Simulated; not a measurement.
# Pt5La, PBE: a self-consistent calculation at fixed positions

Program: an electronic-structure code (development build), plane waves with its own PAW datasets. The cell is a known structure type with other elements put in, then strained and with its atoms displaced. It was generated, and needn't be a real material.

## Input

Lengths are in Å, energies in eV and positions fractional. Keys for the starting density, mixing and convergence are left out.

```yaml
crystal:
  lattice:
    - [2.658372, 4.588385, -0.048117]
    - [-2.671003, 4.595677, -0.077349]
    - [0.023357, -0.057881, 4.228491]
  atoms:
    - { symbol: Pt, position: [0.484436, 0.478415, 0.488223] }
    - { symbol: Pt, position: [0.489174, 0.034763, 0.535051] }
    - { symbol: Pt, position: [0.95016, 0.473243, 0.481729] }
    - { symbol: La, position: [0.967912, 0.029031, 0.028216] }
    - { symbol: Pt, position: [0.310591, 0.368034, 0.09957] }
    - { symbol: Pt, position: [0.631302, 0.659825, 0.009554] }
kpoints:
  mp_grid: { grid: [4, 4, 4], shift: [0.0, 0.0, 0.0] }
magnetization:
  spin_polarized: false
scf:
  occupations: { method: tetrahedron }
  lower_state_search: "off"
hamiltonian:
  pseudopotentials: { kind: paw }
  xc: pbe
basis:
  ecutwfc: 420
```

## Result

- Free energy: -68863.6613 eV per cell, -11477.2769 eV per atom (its zero depends on the PAW datasets)
- Valence electrons: 101
- k-points at the start of the run: 36
- Spin: not polarised

Electrons near each atom are the smooth valence density's integral over a sphere (radii in Å: Pt 1.40, La 1.40). The spheres may overlap, only waves up to 11 Å⁻¹ are summed, and the values aren't ionic charges.

| Atom | Electrons |
|---|---|
| Pt 1 | 18.04 |
| Pt 2 | 17.39 |
| Pt 3 | 17.50 |
| La 4 | 8.31 |
| Pt 5 | 17.97 |
| Pt 6 | 17.34 |

Long-wave Fourier components of the smooth valence density, as its integral over the cell times exp(-iG·r), in electrons:

| h k l | d, Å | Re | Im |
|---|---|---|---|
| 0 1 0 | 4.614 | -25.0 | -7.19 |
| 1 0 0 | 4.604 | -23.3 | 0.68 |
| 1 1 0 | 4.591 | -16.0 | -2.04 |
| 0 0 1 | 4.227 | -9.62 | -9.61 |
| 0 1 -1 | 3.154 | 7.67 | -0.80 |
| 1 1 -1 | 3.153 | 2.80 | -1.85 |
| 1 0 -1 | 3.120 | 9.57 | -0.25 |
| 1 0 1 | 3.107 | -0.45 | -1.65 |
| 0 1 1 | 3.081 | -0.93 | 16.2 |
| 1 1 1 | 3.068 | 11.5 | -1.44 |
| 1 -1 0 | 2.665 | 12.0 | 1.79 |
| 1 2 0 | 2.657 | 11.0 | 5.39 |
| 2 1 0 | 2.651 | 14.7 | -4.97 |
| 0 2 0 | 2.307 | 20.4 | 1.28 |

This state isn't known to be the ground state.
